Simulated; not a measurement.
# F12V2Hf2, r2SCAN: a self-consistent calculation at fixed positions

Program: an electronic-structure code (development build), plane waves with its own PAW datasets. The cell is strained, with displaced atoms. It was generated, and needn't be a real material.

## Input

Lengths are in Å, energies in eV and positions fractional. Keys for the starting density, mixing and convergence are left out.

```yaml
crystal:
  lattice:
    - [-4.08594, -0.018335, 4.138868]
    - [3.978973, 0.053562, 4.031901]
    - [0.071897, 8.088299, 0.035228]
  atoms:
    - { symbol: F, position: [0.236986, 0.243167, 0.001988] }
    - { symbol: F, position: [0.742692, 0.751228, 0.499213] }
    - { symbol: F, position: [0.252814, 0.253435, 0.496758] }
    - { symbol: F, position: [0.751794, 0.752338, 0.000894] }
    - { symbol: F, position: [0.259673, 0.749435, 0.503292] }
    - { symbol: F, position: [0.745376, 0.237618, 0.998733] }
    - { symbol: F, position: [0.247774, 0.748395, 0.996329] }
    - { symbol: F, position: [0.746382, 0.258879, 0.49565] }
    - { symbol: F, position: [0.995139, 0.994954, 0.240763] }
    - { symbol: F, position: [0.502942, 0.490474, 0.746151] }
    - { symbol: F, position: [0.993357, 0.001863, 0.752337] }
    - { symbol: F, position: [0.486306, 0.508223, 0.26169] }
    - { symbol: V, position: [0.994788, 0.986703, 0.502241] }
    - { symbol: V, position: [0.493739, 0.502021, 0.004912] }
    - { symbol: Hf, position: [0.007946, 0.003199, 0.999896] }
    - { symbol: Hf, position: [0.507683, 0.498406, 0.487285] }
kpoints:
  mp_grid: { grid: [3, 3, 3], shift: [0.5, 0.0, 0.0] }
magnetization:
  spin_polarized: false
scf:
  occupations: { method: fermi_dirac }
  lower_state_search: "off"
hamiltonian:
  pseudopotentials: { kind: paw }
  xc: r2scan
total_charge: 2
basis:
  ecutwfc: 500
```

## Result

- Free energy: -47047.2951 eV per cell, -2940.4559 eV per atom (its zero depends on the PAW datasets)
- Energy extrapolated to zero smearing: -47046.9375 eV per cell
- Valence electrons: 160
- k-points at the start of the run: 14
- Spin: not polarised

Electrons near each atom are the smooth valence density's integral over a sphere (radii in Å: F 0.96, V 1.40, Hf 1.40). The spheres may overlap, only waves up to 11 Å⁻¹ are summed, and the values aren't ionic charges.

| Atom | Electrons |
|---|---|
| F 1 | 6.79 |
| F 2 | 6.77 |
| F 3 | 6.73 |
| F 4 | 6.73 |
| F 5 | 6.75 |
| F 6 | 6.75 |
| F 7 | 6.77 |
| F 8 | 6.78 |
| F 9 | 6.77 |
| F 10 | 6.72 |
| F 11 | 6.76 |
| F 12 | 6.85 |
| V 13 | 11.82 |
| V 14 | 11.80 |
| Hf 15 | 24.43 |
| Hf 16 | 24.59 |

Long-wave Fourier components of the smooth valence density, as its integral over the cell times exp(-iG·r), in electrons:

| h k l | d, Å | Re | Im |
|---|---|---|---|
| 0 0 1 | 8.087 | -0.11 | -2.10 |
| 1 0 0 | 5.815 | -0.46 | -0.04 |
| 0 1 0 | 5.663 | 0.32 | 0.45 |
| 1 0 -1 | 4.736 | 25.0 | -4.66 |
| 1 0 1 | 4.707 | 24.1 | -0.58 |
| 0 1 1 | 4.681 | 24.8 | 1.20 |
| 0 1 -1 | 4.598 | 23.8 | -2.95 |
| 1 1 0 | 4.084 | 83.7 | -0.13 |
| 0 0 2 | 4.043 | 83.3 | 2.98 |
| 1 -1 0 | 4.031 | 83.3 | -0.25 |
| 1 1 1 | 3.659 | 0.01 | -1.92 |
| 1 -1 -1 | 3.634 | -0.96 | 3.70 |
| 1 1 -1 | 3.632 | -0.14 | 0.51 |
| 1 -1 1 | 3.582 | 0.80 | -0.30 |

This state isn't known to be the ground state.
